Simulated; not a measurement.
# GeRbF6, a composed functional: a self-consistent calculation at fixed positions

Program: an electronic-structure code (development build), plane waves with its own PAW datasets. The cell is a known structure type with other elements put in, then strained and with its atoms displaced. It was generated, and needn't be a real material.

## Input

Lengths are in Å, energies in eV and positions fractional. Keys for the starting density, mixing and convergence are left out.

```yaml
crystal:
  lattice:
    - [4.907808, -0.058742, -0.058203]
    - [-0.742904, 5.035363, 0.039628]
    - [-0.732175, -0.775822, 4.767818]
  atoms:
    - { symbol: Ge, position: [0.979804, 0.963123, 0.97578] }
    - { symbol: Rb, position: [0.537283, 0.518627, 0.481649] }
    - { symbol: F, position: [0.771309, 0.778419, 0.090845] }
    - { symbol: F, position: [0.092349, 0.750998, 0.757227] }
    - { symbol: F, position: [0.720536, 0.093675, 0.761758] }
    - { symbol: F, position: [0.253842, 0.24756, 0.915724] }
    - { symbol: F, position: [0.260569, 0.930764, 0.233181] }
    - { symbol: F, position: [0.952081, 0.253184, 0.279599] }
kpoints:
  mp_grid: { grid: [4, 4, 4], shift: [0.0, 0.5, 0.5] }
magnetization:
  spin_polarized: false
scf:
  occupations: { method: fermi_dirac }
  lower_state_search: "off"
hamiltonian:
  pseudopotentials: { kind: paw }
  xc: { exchange: { b88: 0.41, rpw86: 0.59 }, correlation: pbe }
basis:
  ecutwfc: 420
```

## Result

- Free energy: -12488.7809 eV per cell, -1561.0976 eV per atom (its zero depends on the PAW datasets)
- Energy extrapolated to zero smearing: -12488.6548 eV per cell
- Valence electrons: 65
- k-points at the start of the run: 32
- Spin: not polarised

Electrons near each atom are the smooth valence density's integral over a sphere (radii in Å: Ge 1.40, Rb 1.40, F 0.96). The spheres may overlap, only waves up to 11 Å⁻¹ are summed, and the values aren't ionic charges.

| Atom | Electrons |
|---|---|
| Ge 1 | 17.02 |
| Rb 2 | 7.46 |
| F 3 | 6.99 |
| F 4 | 6.83 |
| F 5 | 6.70 |
| F 6 | 6.60 |
| F 7 | 6.71 |
| F 8 | 6.59 |

Long-wave Fourier components of the smooth valence density, as its integral over the cell times exp(-iG·r), in electrons:

| h k l | d, Å | Re | Im |
|---|---|---|---|
| 0 1 0 | 4.964 | 17.2 | 2.45 |
| 1 0 0 | 4.765 | 15.7 | 1.14 |
| 0 0 1 | 4.763 | 16.1 | 0.92 |
| 1 -1 0 | 3.800 | 15.5 | -2.03 |
| 0 1 -1 | 3.743 | 17.3 | 1.64 |
| 1 0 -1 | 3.728 | 15.5 | -1.09 |
| 0 1 1 | 3.196 | 15.5 | 4.05 |
| 1 1 0 | 3.162 | 11.2 | 2.89 |
| 1 0 1 | 3.097 | 12.6 | -0.26 |
| 1 -1 -1 | 3.010 | 12.7 | -0.09 |
| 1 1 -1 | 2.953 | 15.4 | 4.44 |
| 1 -1 1 | 2.933 | 15.3 | -3.57 |
| 0 2 0 | 2.482 | -3.44 | 4.16 |
| 1 1 1 | 2.401 | -19.5 | 8.51 |

This state isn't known to be the ground state.
